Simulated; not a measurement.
# NaCrS2, a composed functional: a self-consistent calculation at fixed positions

Program: an electronic-structure code (development build), plane waves with its own PAW datasets. The cell matches entry 9012109 of the Crystallography Open Database, at 1.043 times its volume per atom.

## Input

Lengths are in Å, energies in eV and positions fractional. Keys for the starting density, mixing and convergence are left out.

```yaml
crystal:
  lattice:
    - [1.802472, 3.121973, 0.0]
    - [-1.802472, 3.121973, 0.0]
    - [0.0, -2.081312, 6.589723]
  atoms:
    - { symbol: Na, position: [0.5, 0.5, 0.5] }
    - { symbol: Cr, position: [0.0, 0.0, 0.0], spin: 3.0 }
    - { symbol: S, position: [0.2662, 0.2662, 0.7986] }
    - { symbol: S, position: [0.7338, 0.7338, 0.2014] }
kpoints:
  mp_grid: { grid: [4, 4, 2], shift: [0, 0, 0] }
magnetization:
  spin_polarized: true
scf:
  occupations: { method: fermi_dirac }
hamiltonian:
  pseudopotentials: { kind: paw }
  xc: { preset: r2scan0, exx: 0.35 }
basis:
  ecutwfc: 500
```

## Result

The hybrid ran on the mesh above. Its free energy and density were then corrected to a 6×6×3 mesh, by adding the change that an r2SCAN run showed between the two meshes.

- Free energy: -6685.2789 eV per cell, -1671.3197 eV per atom (its zero depends on the PAW datasets)
- Valence electrons: 35
- k-points at the start of the run: 14
- Spin: collinear
- Total spin moment of the cell: about 3.0 μB

Electrons near each atom are the smooth valence density's integral over a sphere (radii in Å: Na 1.40, Cr 1.40, S 1.32). The spheres may overlap, only waves up to 11 Å⁻¹ are summed, and the values aren't ionic charges. The spin moments are the program's own, from other spheres that don't overlap.

| Atom | Electrons | Spin moment, μB |
|---|---|---|
| Na 1 | 8.28 | 0.00 |
| Cr 2 | 13.11 | 2.96 |
| S 3 | 5.46 | -0.10 |
| S 4 | 5.46 | -0.10 |

Long-wave Fourier components of the smooth valence density, as its integral over the cell times exp(-iG·r), in electrons:

| h k l | d, Å | Re | Im |
|---|---|---|---|
| 0 0 1 | 6.590 | 7.46 | 0.00 |
| 0 0 2 | 3.295 | 11.6 | 0.00 |
| 1 0 0 | 3.084 | 2.13 | 0.00 |
| 0 1 0 | 3.084 | 2.13 | 0.00 |
| 1 1 -1 | 3.084 | 2.12 | 0.00 |
| 1 0 -1 | 2.977 | 10.7 | 0.00 |
| 0 1 -1 | 2.977 | 10.7 | 0.00 |
| 1 1 0 | 2.977 | 10.7 | 0.00 |
| 0 1 1 | 2.639 | 18.5 | 0.00 |
| 1 0 1 | 2.639 | 18.5 | 0.00 |
| 1 1 -2 | 2.639 | 18.5 | 0.00 |
| 1 0 -2 | 2.450 | 0.26 | 0.00 |
| 0 1 -2 | 2.450 | 0.26 | 0.00 |
| 1 1 1 | 2.450 | 0.26 | 0.00 |

This state isn't known to be the ground state. A hybrid can settle in a wrong state on a partly filled d or f shell, so these values are doubtful.
